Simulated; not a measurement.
# Pt4Si4Yb2, PBE: a self-consistent calculation at fixed positions

Program: an electronic-structure code (development build), plane waves with its own PAW datasets. The cell is a known structure type with other elements put in, at an estimated volume. It was generated, and needn't be a real material.

## Input

Lengths are in Å, energies in eV and positions fractional. Keys for the starting density, mixing and convergence are left out.

```yaml
crystal:
  lattice:
    - [4.16142824, 4.16142824, 0.0]
    - [-4.16142824, 4.16142824, 0.0]
    - [2.08071412, 2.08071412, -4.80175129]
  atoms:
    - { symbol: Pt, position: [0.0, 0.75, 0.5] }
    - { symbol: Pt, position: [0.5, 0.25, 0.5] }
    - { symbol: Pt, position: [0.0, 0.25, 0.5] }
    - { symbol: Pt, position: [0.5, 0.75, 0.5] }
    - { symbol: Si, position: [0.375, 0.0, 0.25] }
    - { symbol: Si, position: [0.875, 0.5, 0.25] }
    - { symbol: Si, position: [0.125, 0.5, 0.75] }
    - { symbol: Si, position: [0.625, 0.0, 0.75] }
    - { symbol: Yb, position: [0.0, 0.0, 0.0] }
    - { symbol: Yb, position: [0.5, 0.5, 0.0] }
kpoints:
  mp_grid: { grid: [4, 3, 4], shift: [0.0, 0.5, 0.0] }
magnetization:
  spin_polarized: true
scf:
  occupations: { method: fermi_dirac }
hamiltonian:
  pseudopotentials: { kind: paw }
  xc: pbe
basis:
  ecutwfc: 420
```

## Result

- Free energy: -80234.3929 eV per cell, -8023.4393 eV per atom (its zero depends on the PAW datasets)
- Energy extrapolated to zero smearing: -80234.2096 eV per cell
- Valence electrons: 136
- k-points at the start of the run: 14
- Spin: collinear, with every site's spin moment under 0.01 μB

Electrons near each atom are the smooth valence density's integral over a sphere (radii in Å: Pt 1.40, Si 1.40, Yb 1.40). The spheres may overlap, only waves up to 11 Å⁻¹ are summed, and the values aren't ionic charges.

| Atom | Electrons |
|---|---|
| Pt 1 | 17.33 |
| Pt 2 | 17.33 |
| Pt 3 | 17.33 |
| Pt 4 | 17.33 |
| Si 5 | 3.97 |
| Si 6 | 3.97 |
| Si 7 | 3.97 |
| Si 8 | 3.97 |
| Yb 9 | 22.06 |
| Yb 10 | 22.06 |

Long-wave Fourier components of the smooth valence density, as its integral over the cell times exp(-iG·r), in electrons:

| h k l | d, Å | Re | Im |
|---|---|---|---|
| 0 0 1 | 4.802 | -17.9 | 0.00 |
| 1 1 0 | 3.818 | 32.0 | 0.00 |
| 1 1 1 | 3.818 | 32.0 | 0.00 |
| 1 -1 0 | 3.818 | 32.0 | 0.00 |
| 1 -1 1 | 3.818 | 32.0 | 0.00 |
| 0 2 0 | 2.943 | -6.24 | 0.00 |
| 2 0 1 | 2.943 | -6.24 | 0.00 |
| 1 1 2 | 2.537 | 30.9 | 0.00 |
| 1 1 -1 | 2.537 | 30.9 | 0.00 |
| 1 -1 2 | 2.537 | 30.9 | 0.00 |
| 1 -1 -1 | 2.537 | 30.9 | 0.00 |
| 0 2 1 | 2.509 | 64.9 | 0.00 |
| 0 2 -1 | 2.509 | 64.9 | 0.00 |
| 2 0 0 | 2.509 | 64.9 | 0.00 |

This state isn't known to be the ground state.
